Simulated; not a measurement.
# Pr2Te6, PBE: a self-consistent calculation at fixed positions

Program: an electronic-structure code (development build), plane waves with its own PAW datasets. The cell is a known structure type with other elements put in, at an estimated volume. It was generated, and needn't be a real material.

## Input

Lengths are in Å, energies in eV and positions fractional. Keys for the starting density, mixing and convergence are left out.

```yaml
crystal:
  lattice:
    - [4.3522927, 0.0, 0.0]
    - [2.17614586, -12.71478377, 0.0]
    - [0.0, 0.0, -4.31076664]
  atoms:
    - { symbol: Pr, position: [0.8307, 0.3386, 0.75] }
    - { symbol: Pr, position: [0.1693, 0.6614, 0.25] }
    - { symbol: Te, position: [0.70448, 0.59104, 0.75] }
    - { symbol: Te, position: [0.29552, 0.40896, 0.25] }
    - { symbol: Te, position: [0.42939, 0.14122, 0.75] }
    - { symbol: Te, position: [0.57061, 0.85878, 0.25] }
    - { symbol: Te, position: [0.92947, 0.14106, 0.25] }
    - { symbol: Te, position: [0.07053, 0.85894, 0.75] }
kpoints:
  mp_grid: { grid: [4, 2, 4], shift: [0.0, 0.0, 0.5] }
magnetization:
  spin_polarized: false
scf:
  occupations: { method: fermi_dirac }
hamiltonian:
  pseudopotentials: { kind: paw }
  xc: pbe
basis:
  ecutwfc: 420
```

## Result

- Free energy: -55755.6310 eV per cell, -6969.4539 eV per atom (its zero depends on the PAW datasets)
- Energy extrapolated to zero smearing: -55755.1690 eV per cell
- Valence electrons: 122
- k-points at the start of the run: 12
- Spin: not polarised

Electrons near each atom are the smooth valence density's integral over a sphere (radii in Å: Pr 1.40, Te 1.40). The spheres may overlap, only waves up to 11 Å⁻¹ are summed, and the values aren't ionic charges.

| Atom | Electrons |
|---|---|
| Pr 1 | 10.41 |
| Pr 2 | 10.41 |
| Te 3 | 14.22 |
| Te 4 | 14.22 |
| Te 5 | 14.06 |
| Te 6 | 14.06 |
| Te 7 | 14.06 |
| Te 8 | 14.06 |

Long-wave Fourier components of the smooth valence density, as its integral over the cell times exp(-iG·r), in electrons:

| h k l | d, Å | Re | Im |
|---|---|---|---|
| 0 1 0 | 12.715 | 0.06 | 0.00 |
| 0 2 0 | 6.357 | -8.84 | 0.00 |
| 1 0 0 | 4.290 | 1.18 | 0.00 |
| 1 1 0 | 4.290 | 1.18 | 0.00 |
| 0 3 0 | 4.238 | -22.3 | 0.00 |
| 0 1 1 | 4.082 | 0.69 | 0.00 |
| 0 1 -1 | 4.082 | -0.69 | 0.00 |
| 1 2 0 | 3.872 | 2.26 | 0.00 |
| 1 -1 0 | 3.872 | 2.26 | 0.00 |
| 0 2 1 | 3.568 | 7.28 | 0.00 |
| 0 2 -1 | 3.568 | -7.28 | 0.00 |
| 1 3 0 | 3.307 | -13.0 | 0.00 |
| 1 -2 0 | 3.307 | -13.0 | 0.00 |
| 0 4 0 | 3.179 | -56.0 | 0.00 |

This state isn't known to be the ground state.
